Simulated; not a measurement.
# Ge2NiOs2, r2SCAN: a self-consistent calculation at fixed positions

Program: an electronic-structure code (development build), plane waves with its own PAW datasets. The cell is a known structure type with other elements put in, at an estimated volume. It was generated, and needn't be a real material.

## Input

Lengths are in Å, energies in eV and positions fractional. Keys for the starting density, mixing and convergence are left out.

```yaml
crystal:
  lattice:
    - [0.0, 4.002233, 0.0]
    - [4.002233, 0.0, 0.0]
    - [2.001116, 2.001116, -4.669272]
  atoms:
    - { symbol: Ge, position: [0.375, 0.375, 0.25] }
    - { symbol: Ge, position: [0.625, 0.625, 0.75] }
    - { symbol: Ni, position: [0.0, 0.0, 0.0] }
    - { symbol: Os, position: [0.75, 0.25, 0.5] }
    - { symbol: Os, position: [0.25, 0.75, 0.5] }
kpoints:
  mp_grid: { grid: [5, 5, 4], shift: [0.5, 0.5, 0.5] }
magnetization:
  spin_polarized: false
scf:
  occupations: { method: fermi_dirac, width: 0.0308 }
  lower_state_search: "off"
hamiltonian:
  pseudopotentials: { kind: paw }
  xc: r2scan
basis:
  ecutwfc: 500
```

## Result

- Free energy: -37242.6136 eV per cell, -7448.5227 eV per atom (its zero depends on the PAW datasets)
- Energy extrapolated to zero smearing: -37242.6043 eV per cell
- Valence electrons: 78
- k-points at the start of the run: 30
- Spin: not polarised

Electrons near each atom are the smooth valence density's integral over a sphere (radii in Å: Ge 1.40, Ni 1.38, Os 1.40). The spheres may overlap, only waves up to 11 Å⁻¹ are summed, and the values aren't ionic charges.

| Atom | Electrons |
|---|---|
| Ge 1 | 14.13 |
| Ge 2 | 14.13 |
| Ni 3 | 17.14 |
| Os 4 | 15.31 |
| Os 5 | 15.31 |

Long-wave Fourier components of the smooth valence density, as its integral over the cell times exp(-iG·r), in electrons:

| h k l | d, Å | Re | Im |
|---|---|---|---|
| 0 0 1 | 4.669 | -9.21 | 0.00 |
| 0 1 0 | 3.679 | -0.41 | 0.00 |
| 1 0 0 | 3.679 | -0.41 | 0.00 |
| 0 1 1 | 3.679 | -0.41 | 0.00 |
| 1 0 1 | 3.679 | -0.41 | 0.00 |
| 1 1 1 | 2.830 | 14.8 | 0.00 |
| 1 -1 0 | 2.830 | 14.8 | 0.00 |
| 1 0 -1 | 2.457 | 24.4 | 0.00 |
| 0 1 2 | 2.457 | 24.4 | 0.00 |
| 0 1 -1 | 2.457 | 24.4 | 0.00 |
| 1 0 2 | 2.457 | 24.4 | 0.00 |
| 1 1 0 | 2.420 | 26.1 | 0.00 |
| 1 -1 -1 | 2.420 | 26.1 | 0.00 |
| 1 1 2 | 2.420 | 26.1 | 0.00 |

This state isn't known to be the ground state.
